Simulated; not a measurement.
# PdCoO2, PBE +U with spin-orbit coupling: a self-consistent calculation at fixed positions

Program: an electronic-structure code (development build), plane waves with its own PAW datasets. The cell matches entry 4515175 of the Crystallography Open Database, at 1.002 times its volume per atom.

## Input

Lengths are in Å, energies in eV and positions fractional. Keys for the starting density, mixing and convergence are left out.

```yaml
crystal:
  lattice:
    - [1.423589, 2.465726, 0.0]
    - [-1.423589, 2.465726, 0.0]
    - [0.0, -1.643817, 5.964562]
  atoms:
    - { symbol: Pd, position: [0.0, 0.0, 0.0], spin: 1, spin_axis: [0.0, -0.26569, 0.96406] }
    - { symbol: Co, position: [0.5, 0.5, 0.5], spin: 3, spin_axis: [0.0, -0.26569, 0.96406] }
    - { symbol: O, position: [0.11215, 0.11215, 0.33645] }
    - { symbol: O, position: [0.88785, 0.88785, 0.66355] }
kpoints:
  mp_grid: { grid: [7, 7, 3], shift: [0.5, 0.5, 0.5] }
magnetization:
  noncollinear: true
  spin_orbit: true
scf:
  occupations: { method: gaussian, width: 0.1466 }
hamiltonian:
  pseudopotentials: { kind: paw_fr }
  xc: pbe
  hubbard:
    projectors: all-electron-ortho-atomic
    sites:
      - { species: Co, l: d, u_eff: 3.55 }
      - { species: Pd, l: d, u_eff: 1.65 }
basis:
  ecutwfc: 420
```

## Result

- Free energy: -13232.1952 eV per cell, -3308.0488 eV per atom (its zero depends on the PAW datasets)
- Energy extrapolated to zero smearing: -13232.1934 eV per cell
- Valence electrons: 47
- k-points at the start of the run: 44
- Spin: spinor wavefunctions, with every site's spin moment under 0.01 μB

Electrons near each atom are the smooth valence density's integral over a sphere (radii in Å: Pd 1.40, Co 1.39, O 0.95). The spheres may overlap, only waves up to 11 Å⁻¹ are summed, and the values aren't ionic charges.

| Atom | Electrons |
|---|---|
| Pd 1 | 17.40 |
| Co 2 | 17.88 |
| O 3 | 5.73 |
| O 4 | 5.73 |

Eigenvalues of the Hubbard occupation matrices (spin and orbital together):

- Pd 1 4d: 0.63 0.63 0.97 0.97 0.98 0.98 0.98 0.98 0.98 0.98
- Co 2 3d: 0.36 0.36 0.36 0.36 0.99 0.99 0.99 0.99 0.99 0.99

Long-wave Fourier components of the smooth valence density, as its integral over the cell times exp(-iG·r), in electrons:

| h k l | d, Å | Re | Im |
|---|---|---|---|
| 0 0 1 | 5.965 | -5.28 | 0.00 |
| 0 0 2 | 2.982 | 20.0 | 0.00 |
| 0 1 0 | 2.443 | 4.13 | 0.00 |
| 1 0 0 | 2.443 | 4.13 | 0.00 |
| 1 1 -1 | 2.443 | 4.10 | 0.00 |
| 0 1 -1 | 2.377 | 21.3 | 0.00 |
| 1 0 -1 | 2.377 | 21.3 | 0.00 |
| 1 1 0 | 2.377 | 21.3 | 0.00 |
| 0 1 1 | 2.159 | 12.2 | 0.00 |
| 1 0 1 | 2.159 | 12.2 | 0.00 |
| 1 1 -2 | 2.159 | 12.1 | 0.00 |
| 0 1 -2 | 2.030 | -7.74 | 0.00 |
| 1 0 -2 | 2.030 | -7.74 | 0.00 |
| 1 1 1 | 2.030 | -7.76 | 0.00 |

This state isn't known to be the ground state.
